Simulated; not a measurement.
# Be2Br2F2, r2SCAN: a self-consistent calculation at fixed positions

Program: an electronic-structure code (development build), plane waves with its own PAW datasets. The cell is a known structure type with other elements put in, at an estimated volume. It was generated, and needn't be a real material.

## Input

Lengths are in Å, energies in eV and positions fractional. Keys for the starting density, mixing and convergence are left out.

```yaml
crystal:
  lattice:
    - [3.631845, 0.0, 0.0]
    - [0.0, 3.631845, 0.0]
    - [0.0, 0.0, 6.971829]
  atoms:
    - { symbol: Be, position: [0.0, 0.5, 0.1789] }
    - { symbol: Be, position: [0.5, 0.0, 0.8211] }
    - { symbol: Br, position: [0.0, 0.5, 0.6183] }
    - { symbol: Br, position: [0.5, 0.0, 0.3817] }
    - { symbol: F, position: [0.0, 0.0, 0.0] }
    - { symbol: F, position: [0.5, 0.5, 0.0] }
kpoints:
  mp_grid: { grid: [5, 5, 3], shift: [0.5, 0.5, 0.5] }
magnetization:
  spin_polarized: false
scf:
  occupations: { method: fermi_dirac }
  lower_state_search: "off"
hamiltonian:
  pseudopotentials: { kind: paw }
  xc: r2scan
basis:
  ecutwfc: 500
```

## Result

- Free energy: -7391.9588 eV per cell, -1231.9931 eV per atom (its zero depends on the PAW datasets)
- Energy extrapolated to zero smearing: -7391.9588 eV per cell
- Valence electrons: 32
- k-points at the start of the run: 12
- Spin: not polarised

Electrons near each atom are the smooth valence density's integral over a sphere (radii in Å: Be 1.31, Br 1.40, F 0.96). The spheres may overlap, only waves up to 11 Å⁻¹ are summed, and the values aren't ionic charges.

| Atom | Electrons |
|---|---|
| Be 1 | 0.90 |
| Be 2 | 0.90 |
| Br 3 | 6.12 |
| Br 4 | 6.12 |
| F 5 | 6.68 |
| F 6 | 6.68 |

Long-wave Fourier components of the smooth valence density, as its integral over the cell times exp(-iG·r), in electrons:

| h k l | d, Å | Re | Im |
|---|---|---|---|
| 0 0 1 | 6.972 | 5.83 | 0.00 |
| 0 0 2 | 3.486 | 11.7 | 0.00 |
| 0 1 1 | 3.221 | 0.00 | -3.89 |
| 0 1 -1 | 3.221 | 0.00 | 3.89 |
| 1 0 1 | 3.221 | 0.00 | 3.89 |
| 1 0 -1 | 3.221 | 0.00 | -3.89 |
| 1 1 0 | 2.568 | 5.81 | 0.00 |
| 1 -1 0 | 2.568 | 5.81 | 0.00 |
| 0 1 2 | 2.515 | 0.00 | 3.91 |
| 0 1 -2 | 2.515 | 0.00 | -3.91 |
| 1 0 2 | 2.515 | 0.00 | -3.91 |
| 1 0 -2 | 2.515 | 0.00 | 3.91 |
| 1 1 1 | 2.410 | 12.0 | 0.00 |
| 1 1 -1 | 2.410 | 12.0 | 0.00 |

This state isn't known to be the ground state.
